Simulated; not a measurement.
# LaIn5Rh, PBE: a self-consistent calculation at fixed positions

Program: an electronic-structure code (development build), plane waves with its own PAW datasets. The cell is a known structure type with other elements put in, then strained and with its atoms displaced. It was generated, and needn't be a real material.

## Input

Lengths are in Å, energies in eV and positions fractional. Keys for the starting density, mixing and convergence are left out.

```yaml
crystal:
  lattice:
    - [4.704002, -0.120779, 0.060973]
    - [-0.120779, 4.849847, 0.012775]
    - [0.099411, 0.020828, 7.91243]
  atoms:
    - { symbol: La, position: [0.056544, 0.960211, 0.02315] }
    - { symbol: In, position: [0.415389, 0.518476, 0.036524] }
    - { symbol: In, position: [0.499765, 0.982933, 0.328614] }
    - { symbol: In, position: [0.002313, 0.41691, 0.336018] }
    - { symbol: In, position: [0.487194, 0.072077, 0.683294] }
    - { symbol: In, position: [0.920498, 0.501239, 0.766042] }
    - { symbol: Rh, position: [0.959443, 0.025669, 0.546119] }
kpoints:
  mp_grid: { grid: [4, 4, 3], shift: [0.5, 0.5, 0.5] }
magnetization:
  spin_polarized: false
scf:
  occupations: { method: fermi_dirac }
  lower_state_search: "off"
hamiltonian:
  pseudopotentials: { kind: paw }
  xc: pbe
basis:
  ecutwfc: 420
```

## Result

- Free energy: -40643.3793 eV per cell, -5806.1970 eV per atom (its zero depends on the PAW datasets)
- Energy extrapolated to zero smearing: -40643.3386 eV per cell
- Valence electrons: 93
- k-points at the start of the run: 24
- Spin: not polarised

Electrons near each atom are the smooth valence density's integral over a sphere (radii in Å: La 1.40, In 1.40, Rh 1.40). The spheres may overlap, only waves up to 11 Å⁻¹ are summed, and the values aren't ionic charges.

| Atom | Electrons |
|---|---|
| La 1 | 8.33 |
| In 2 | 11.55 |
| In 3 | 11.48 |
| In 4 | 11.49 |
| In 5 | 11.60 |
| In 6 | 11.46 |
| Rh 7 | 16.31 |

Long-wave Fourier components of the smooth valence density, as its integral over the cell times exp(-iG·r), in electrons:

| h k l | d, Å | Re | Im |
|---|---|---|---|
| 0 0 1 | 7.910 | -9.79 | 2.52 |
| 0 1 0 | 4.845 | 11.0 | -7.70 |
| 1 0 0 | 4.698 | 10.2 | -0.18 |
| 0 1 1 | 4.143 | -18.9 | 10.4 |
| 0 1 -1 | 4.120 | -22.1 | 6.18 |
| 1 0 1 | 4.086 | -16.5 | -4.60 |
| 1 0 -1 | 3.995 | -4.03 | -13.5 |
| 0 0 2 | 3.955 | 0.14 | -2.07 |
| 1 -1 0 | 3.462 | -8.72 | 3.95 |
| 1 1 0 | 3.291 | -6.56 | -1.86 |
| 1 -1 1 | 3.188 | 20.3 | -2.81 |
| 1 -1 -1 | 3.155 | -2.06 | -4.08 |
| 0 1 2 | 3.073 | 7.62 | -6.03 |
| 1 0 2 | 3.065 | 3.93 | -2.17 |

This state isn't known to be the ground state.
